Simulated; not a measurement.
# La2S6Lu2, B3LYP: a self-consistent calculation at fixed positions

Program: an electronic-structure code (development build), plane waves with its own PAW datasets. The cell is a known structure type with other elements put in, at an estimated volume. It was generated, and needn't be a real material.

## Input

Lengths are in Å, energies in eV and positions fractional. Keys for the starting density, mixing and convergence are left out.

```yaml
crystal:
  lattice:
    - [3.989139, 0.0, 0.0]
    - [1.994569, -6.430198, 0.0]
    - [0.0, 0.0, -9.754808]
  atoms:
    - { symbol: La, position: [0.74759, 0.50482, 0.75] }
    - { symbol: La, position: [0.25241, 0.49518, 0.25] }
    - { symbol: S, position: [0.0831, 0.8338, 0.75] }
    - { symbol: S, position: [0.9169, 0.1662, 0.25] }
    - { symbol: Lu, position: [0.0, 0.0, 0.0] }
    - { symbol: Lu, position: [0.0, 0.0, 0.5] }
    - { symbol: S, position: [0.35719, 0.28562, 0.9393] }
    - { symbol: S, position: [0.64281, 0.71438, 0.4393] }
    - { symbol: S, position: [0.64281, 0.71438, 0.0607] }
    - { symbol: S, position: [0.35719, 0.28562, 0.5607] }
kpoints:
  mp_grid: { grid: [4, 2, 1], shift: [0, 0, 0] }
magnetization:
  spin_polarized: false
scf:
  occupations: { method: fermi_dirac }
hamiltonian:
  pseudopotentials: { kind: paw }
  xc: b3lyp
basis:
  ecutwfc: 420
```

## Result

The hybrid ran on the mesh above. Its free energy and density were then corrected to a 5×3×2 mesh, by adding the change that a BLYP run showed between the two meshes.

- Free energy: -47484.8556 eV per cell, -4748.4856 eV per atom (its zero depends on the PAW datasets)
- Valence electrons: 108
- k-points at the start of the run: 6
- Spin: not polarised

Electrons near each atom are the smooth valence density's integral over a sphere (radii in Å: La 1.40, S 1.32, Lu 1.40). The spheres may overlap, only waves up to 11 Å⁻¹ are summed, and the values aren't ionic charges.

| Atom | Electrons |
|---|---|
| La 1 | 8.04 |
| La 2 | 8.04 |
| S 3 | 5.48 |
| S 4 | 5.48 |
| Lu 5 | 22.76 |
| Lu 6 | 22.76 |
| S 7 | 5.39 |
| S 8 | 5.39 |
| S 9 | 5.39 |
| S 10 | 5.39 |

Long-wave Fourier components of the smooth valence density, as its integral over the cell times exp(-iG·r), in electrons:

| h k l | d, Å | Re | Im |
|---|---|---|---|
| 0 1 0 | 6.430 | 28.8 | 0.00 |
| 0 1 1 | 5.369 | -1.84 | 0.00 |
| 0 1 -1 | 5.369 | 1.84 | 0.00 |
| 0 0 2 | 4.877 | 32.0 | 0.00 |
| 0 1 2 | 3.886 | 43.7 | 0.00 |
| 0 1 -2 | 3.886 | 43.7 | 0.00 |
| 1 0 0 | 3.810 | 35.3 | 0.00 |
| 1 1 0 | 3.810 | 35.3 | 0.00 |
| 1 0 1 | 3.549 | -2.55 | 0.00 |
| 1 0 -1 | 3.549 | 2.55 | 0.00 |
| 1 1 1 | 3.549 | 2.54 | 0.00 |
| 1 1 -1 | 3.549 | -2.54 | 0.00 |
| 0 2 0 | 3.215 | 30.5 | 0.00 |
| 0 2 1 | 3.054 | -6.14 | 0.00 |

This state isn't known to be the ground state.
